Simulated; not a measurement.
# LaP, PBE: a self-consistent calculation at fixed positions

Program: an electronic-structure code (development build), plane waves with its own PAW datasets. The cell is a known structure type with other elements put in, then strained and with its atoms displaced. It was generated, and needn't be a real material.

## Input

Lengths are in Å, energies in eV and positions fractional. Keys for the starting density, mixing and convergence are left out.

```yaml
crystal:
  lattice:
    - [-8.6e-05, 2.891939, 3.022392]
    - [2.903796, -0.081339, 3.103645]
    - [2.910609, 2.980005, -0.088152]
  atoms:
    - { symbol: La, position: [0.114776, 0.054162, 0.913769], spin: 0.5 }
    - { symbol: P, position: [0.465761, 0.501535, 0.518845], spin: 0.5 }
kpoints:
  mp_grid: { grid: [5, 5, 5], shift: [0.5, 0.5, 0.0] }
magnetization:
  spin_polarized: true
scf:
  occupations: { method: fermi_dirac, width: 0.0395 }
hamiltonian:
  pseudopotentials: { kind: paw }
  xc: pbe
basis:
  ecutwfc: 420
total_charge: -1.0
```

## Result

- Free energy: -6997.6741 eV per cell, -3498.8371 eV per atom (its zero depends on the PAW datasets)
- Energy extrapolated to zero smearing: -6997.6705 eV per cell
- Valence electrons: 17
- k-points at the start of the run: 63
- Spin: collinear, with every site's spin moment under 0.01 μB

Electrons near each atom are the smooth valence density's integral over a sphere (radii in Å: La 1.40, P 1.39). The spheres may overlap, only waves up to 11 Å⁻¹ are summed, and the values aren't ionic charges.

| Atom | Electrons |
|---|---|
| La 1 | 8.59 |
| P 2 | 4.88 |

Long-wave Fourier components of the smooth valence density, as its integral over the cell times exp(-iG·r), in electrons:

| h k l | d, Å | Re | Im |
|---|---|---|---|
| 0 0 1 | 3.523 | 1.91 | 3.01 |
| 0 1 0 | 3.513 | 2.32 | -1.72 |
| 1 1 1 | 3.394 | 1.88 | -2.67 |
| 1 0 0 | 3.393 | 1.36 | -3.80 |
| 1 1 0 | 3.103 | 4.03 | -3.27 |
| 1 0 1 | 2.973 | 5.73 | -0.53 |
| 0 1 1 | 2.907 | 5.43 | 0.53 |
| 0 1 -1 | 2.209 | 1.83 | -1.42 |
| 1 0 -1 | 2.124 | 0.97 | -1.48 |
| 1 2 1 | 2.119 | 1.54 | -1.25 |
| 2 1 1 | 2.090 | 0.94 | -1.41 |
| 1 1 2 | 2.081 | 2.12 | 0.01 |
| 1 -1 0 | 2.076 | 1.97 | -0.51 |
| 1 1 -1 | 1.883 | -0.07 | -1.21 |

This state isn't known to be the ground state.
